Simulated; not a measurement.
# PrCd3, PBE with spin-orbit coupling: a self-consistent calculation at fixed positions

Program: an electronic-structure code (development build), plane waves with its own PAW datasets. The cell is a known structure type with other elements put in, then strained and with its atoms displaced. It was generated, and needn't be a real material.

## Input

Lengths are in Å, energies in eV and positions fractional. Keys for the starting density, mixing and convergence are left out.

```yaml
crystal:
  lattice:
    - [4.683311, 0.051505, 0.003897]
    - [0.051505, 4.735016, 0.010433]
    - [0.003897, 0.010433, 4.691109]
  atoms:
    - { symbol: Pr, position: [0.943004, 0.030272, 0.018555], spin: 2, spin_axis: [0.99994, 0.011, 0.00083] }
    - { symbol: Cd, position: [0.037143, 0.507436, 0.462638] }
    - { symbol: Cd, position: [0.475414, 0.998911, 0.560808] }
    - { symbol: Cd, position: [0.493326, 0.522956, 0.006648] }
kpoints:
  mp_grid: { grid: [4, 4, 4], shift: [0.0, 0.5, 0.5] }
magnetization:
  noncollinear: true
  spin_orbit: true
scf:
  occupations: { method: fermi_dirac }
hamiltonian:
  pseudopotentials: { kind: paw_fr }
  xc: pbe
basis:
  ecutwfc: 420
```

## Result

- Free energy: -31713.1592 eV per cell, -7928.2898 eV per atom (its zero depends on the PAW datasets)
- Energy extrapolated to zero smearing: -31713.0232 eV per cell
- Valence electrons: 73
- k-points at the start of the run: 64
- Spin: spinor wavefunctions
- Total spin moment of the cell: about (2.2, -0.9, 1.1) μB

Electrons near each atom are the smooth valence density's integral over a sphere (radii in Å: Pr 1.40, Cd 1.40). The spheres may overlap, only waves up to 11 Å⁻¹ are summed, and the values aren't ionic charges. The spin moments are the program's own, under a smooth weight round each atom that overlaps its neighbours', so an atom can show some of a neighbour's spin and they needn't add up to the total.

| Atom | Electrons | Spin moment (x, y, z), μB |
|---|---|---|
| Pr 1 | 10.44 | 1.67, -0.71, 0.80 |
| Cd 2 | 18.74 | 0.02, -0.01, 0.01 |
| Cd 3 | 18.75 | 0.02, -0.01, 0.01 |
| Cd 4 | 18.76 | 0.02, -0.01, 0.01 |

Long-wave Fourier components of the smooth valence density, as its integral over the cell times exp(-iG·r), in electrons:

| h k l | d, Å | Re | Im |
|---|---|---|---|
| 0 1 0 | 4.734 | -7.87 | 1.62 |
| 0 0 1 | 4.691 | -6.30 | 0.62 |
| 1 0 0 | 4.683 | -8.70 | -4.01 |
| 1 1 0 | 3.366 | -7.41 | 1.27 |
| 0 1 1 | 3.340 | -7.28 | 8.72 |
| 0 1 -1 | 3.325 | -7.40 | -8.45 |
| 1 0 1 | 3.317 | -8.55 | -1.76 |
| 1 0 -1 | 3.311 | -9.08 | 15.5 |
| 1 -1 0 | 3.293 | -8.73 | 6.47 |
| 1 1 1 | 2.740 | 42.1 | -4.88 |
| 1 1 -1 | 2.729 | 38.8 | 0.91 |
| 1 -1 -1 | 2.698 | 37.9 | 6.94 |
| 1 -1 1 | 2.693 | 41.0 | 1.48 |
| 0 2 0 | 2.367 | 36.3 | -5.44 |

This state isn't known to be the ground state. An open f shell has many self-consistent states, and a run often ends in a higher one.
